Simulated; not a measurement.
# Ir8Mg4, a composed functional: a self-consistent calculation at fixed positions

Program: an electronic-structure code (development build), plane waves with its own PAW datasets. The cell is strained, with displaced atoms. It was generated, and needn't be a real material.

## Input

Lengths are in Å, energies in eV and positions fractional. Keys for the starting density, mixing and convergence are left out.

```yaml
crystal:
  lattice:
    - [5.178766, 0.042478, -0.020707]
    - [-2.552596, 4.271533, 0.037423]
    - [-0.033591, 0.050705, 8.317726]
  atoms:
    - { symbol: Ir, position: [0.024134, 0.024954, 0.002953] }
    - { symbol: Ir, position: [0.975851, 0.99399, 0.480349] }
    - { symbol: Ir, position: [0.778094, 0.649187, 0.250518] }
    - { symbol: Ir, position: [0.09923, 0.782365, 0.779812] }
    - { symbol: Ir, position: [0.379224, 0.168401, 0.267831] }
    - { symbol: Ir, position: [0.179622, 0.339471, 0.742779] }
    - { symbol: Ir, position: [0.85444, 0.209067, 0.213403] }
    - { symbol: Ir, position: [0.672121, 0.882507, 0.780411] }
    - { symbol: Mg, position: [0.313844, 0.685368, 0.042269] }
    - { symbol: Mg, position: [0.65812, 0.324025, 0.560587] }
    - { symbol: Mg, position: [0.319271, 0.643456, 0.446004] }
    - { symbol: Mg, position: [0.663972, 0.29415, 0.918197] }
kpoints:
  mp_grid: { grid: [4, 4, 2], shift: [0.0, 0.0, 0.0] }
magnetization:
  spin_polarized: false
scf:
  occupations: { method: cold, width: 0.0633 }
  lower_state_search: "off"
hamiltonian:
  pseudopotentials: { kind: paw }
  xc: { exchange: { slater: 0.29, b88: 0.71 }, correlation: vwn5 }
basis:
  ecutwfc: 420
```

## Result

- Free energy: -103303.6493 eV per cell, -8608.6374 eV per atom (its zero depends on the PAW datasets)
- Energy extrapolated to zero smearing: -103303.6464 eV per cell
- Valence electrons: 176
- k-points at the start of the run: 20
- Spin: not polarised

Electrons near each atom are the smooth valence density's integral over a sphere (radii in Å: Ir 1.40, Mg 1.40). The spheres may overlap, only waves up to 11 Å⁻¹ are summed, and the values aren't ionic charges.

| Atom | Electrons |
|---|---|
| Ir 1 | 16.62 |
| Ir 2 | 16.20 |
| Ir 3 | 16.62 |
| Ir 4 | 16.50 |
| Ir 5 | 16.54 |
| Ir 6 | 16.40 |
| Ir 7 | 16.55 |
| Ir 8 | 16.47 |
| Mg 9 | 9.25 |
| Mg 10 | 9.07 |
| Mg 11 | 9.06 |
| Mg 12 | 9.42 |

Long-wave Fourier components of the smooth valence density, as its integral over the cell times exp(-iG·r), in electrons:

| h k l | d, Å | Re | Im |
|---|---|---|---|
| 0 0 1 | 8.317 | 6.78 | 0.25 |
| 1 0 0 | 4.467 | 21.5 | 5.31 |
| 1 -1 0 | 4.401 | 16.0 | 1.75 |
| 0 1 0 | 4.292 | 18.8 | -5.73 |
| 0 0 2 | 4.159 | -24.5 | 10.6 |
| 1 0 -1 | 3.936 | -6.83 | -5.25 |
| 1 0 1 | 3.935 | 14.7 | 5.54 |
| 1 -1 -1 | 3.912 | 7.27 | 4.90 |
| 1 -1 1 | 3.869 | -18.3 | -0.63 |
| 0 1 1 | 3.834 | -5.85 | 2.89 |
| 0 1 -1 | 3.795 | 16.6 | 0.08 |
| 1 0 -2 | 3.045 | 0.43 | -4.94 |
| 1 -1 -2 | 3.043 | -4.49 | 1.04 |
| 1 0 2 | 3.043 | 4.82 | -9.82 |

This state isn't known to be the ground state.
